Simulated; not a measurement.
# DyO6ReBa2, PBE: a self-consistent calculation at fixed positions

Program: an electronic-structure code (development build), plane waves with its own PAW datasets. The cell matches entry 1534224 of the Crystallography Open Database, at 1.044 times its volume per atom.

## Input

Lengths are in Å, energies in eV and positions fractional. Keys for the starting density, mixing and convergence are left out.

```yaml
crystal:
  lattice:
    - [0.0, 4.256108, 4.256108]
    - [4.256108, 0.0, 4.256108]
    - [4.256108, 4.256108, 0.0]
  atoms:
    - { symbol: Dy, position: [0.5, 0.5, 0.5] }
    - { symbol: O, position: [0.75, 0.25, 0.25] }
    - { symbol: O, position: [0.25, 0.75, 0.25] }
    - { symbol: O, position: [0.25, 0.75, 0.75] }
    - { symbol: O, position: [0.75, 0.25, 0.75] }
    - { symbol: O, position: [0.25, 0.25, 0.75] }
    - { symbol: O, position: [0.75, 0.75, 0.25] }
    - { symbol: Re, position: [0.0, 0.0, 0.0] }
    - { symbol: Ba, position: [0.25, 0.25, 0.25] }
    - { symbol: Ba, position: [0.75, 0.75, 0.75] }
kpoints:
  mp_grid: { grid: [4, 4, 4], shift: [0.0, 0.0, 0.0] }
magnetization:
  spin_polarized: false
scf:
  occupations: { method: fermi_dirac }
  lower_state_search: "off"
hamiltonian:
  pseudopotentials: { kind: paw }
  xc: pbe
basis:
  ecutwfc: 420
```

## Result

- Free energy: -36782.7561 eV per cell, -3678.2756 eV per atom (its zero depends on the PAW datasets)
- Energy extrapolated to zero smearing: -36782.3952 eV per cell
- Valence electrons: 91
- k-points at the start of the run: 8
- Spin: not polarised

Electrons near each atom are the smooth valence density's integral over a sphere (radii in Å: Dy 1.40, O 0.95, Re 1.40, Ba 1.40). The spheres may overlap, only waves up to 11 Å⁻¹ are summed, and the values aren't ionic charges.

| Atom | Electrons |
|---|---|
| Dy 1 | 18.50 |
| O 2 | 5.64 |
| O 3 | 5.64 |
| O 4 | 5.64 |
| O 5 | 5.64 |
| O 6 | 5.64 |
| O 7 | 5.64 |
| Re 8 | 13.45 |
| Ba 9 | 7.35 |
| Ba 10 | 7.35 |

Long-wave Fourier components of the smooth valence density, as its integral over the cell times exp(-iG·r), in electrons:

| h k l | d, Å | Re | Im |
|---|---|---|---|
| 0 0 1 | 4.915 | -4.84 | 0.00 |
| 0 1 0 | 4.915 | -4.84 | 0.00 |
| 1 0 0 | 4.915 | -4.84 | 0.00 |
| 1 1 1 | 4.915 | -4.84 | 0.00 |
| 0 1 1 | 4.256 | 25.5 | 0.00 |
| 1 0 1 | 4.256 | 25.5 | 0.00 |
| 1 1 0 | 4.256 | 25.5 | 0.00 |
| 1 2 1 | 3.010 | 18.6 | 0.00 |
| 2 1 1 | 3.010 | 18.6 | 0.00 |
| 0 1 -1 | 3.010 | 18.6 | 0.00 |
| 1 0 -1 | 3.010 | 18.6 | 0.00 |
| 1 1 2 | 3.010 | 18.6 | 0.00 |
| 1 -1 0 | 3.010 | 18.6 | 0.00 |
| 0 1 2 | 2.567 | -4.46 | 0.00 |

This state isn't known to be the ground state.
